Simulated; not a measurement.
# TbBRh3, PBE: a self-consistent calculation at fixed positions

Program: an electronic-structure code (development build), plane waves with its own PAW datasets. The cell is a known structure type with other elements put in, then strained and with its atoms displaced. It was generated, and needn't be a real material.

## Input

Lengths are in Å, energies in eV and positions fractional. Keys for the starting density, mixing and convergence are left out.

```yaml
crystal:
  lattice:
    - [3.986067, -0.033682, -0.024006]
    - [-0.033682, 4.049628, -0.038167]
    - [-0.024006, -0.038167, 4.027205]
  atoms:
    - { symbol: Tb, position: [0.9997, 0.9892, 0.997986] }
    - { symbol: B, position: [0.497938, 0.505882, 0.496139] }
    - { symbol: Rh, position: [0.002279, 0.50107, 0.507698] }
    - { symbol: Rh, position: [0.497193, 0.006298, 0.506296] }
    - { symbol: Rh, position: [0.496183, 0.498939, 0.998149] }
kpoints:
  mp_grid: { grid: [5, 5, 5], shift: [0.5, 0.0, 0.0] }
magnetization:
  spin_polarized: false
scf:
  occupations: { method: cold, width: 0.0106 }
  lower_state_search: "off"
hamiltonian:
  pseudopotentials: { kind: paw }
  xc: pbe
basis:
  ecutwfc: 420
```

## Result

- Free energy: -29305.0836 eV per cell, -5861.0167 eV per atom (its zero depends on the PAW datasets)
- Energy extrapolated to zero smearing: -29305.0836 eV per cell
- Valence electrons: 73
- k-points at the start of the run: 63
- Spin: not polarised

Electrons near each atom are the smooth valence density's integral over a sphere (radii in Å: Tb 1.40, B 1.15, Rh 1.40). The spheres may overlap, only waves up to 11 Å⁻¹ are summed, and the values aren't ionic charges.

| Atom | Electrons |
|---|---|
| Tb 1 | 17.20 |
| B 2 | 3.91 |
| Rh 3 | 16.79 |
| Rh 4 | 16.75 |
| Rh 5 | 16.76 |

Long-wave Fourier components of the smooth valence density, as its integral over the cell times exp(-iG·r), in electrons:

| h k l | d, Å | Re | Im |
|---|---|---|---|
| 0 1 0 | 4.049 | -0.91 | 0.52 |
| 0 0 1 | 4.026 | -0.84 | 1.43 |
| 1 0 0 | 3.985 | -0.84 | -0.73 |
| 0 1 -1 | 2.882 | 2.15 | 1.02 |
| 1 -1 0 | 2.865 | 2.17 | -1.01 |
| 1 0 -1 | 2.850 | 2.15 | -0.03 |
| 0 1 1 | 2.828 | 2.11 | 0.94 |
| 1 1 0 | 2.817 | 2.11 | 1.49 |
| 1 0 1 | 2.815 | 2.15 | 0.27 |
| 1 -1 1 | 2.339 | 33.2 | -0.64 |
| 1 1 -1 | 2.332 | 33.0 | 1.09 |
| 1 -1 -1 | 2.329 | 32.9 | 0.44 |
| 1 1 1 | 2.284 | 32.2 | 0.02 |
| 0 2 0 | 2.024 | 28.5 | 0.46 |

This state isn't known to be the ground state.
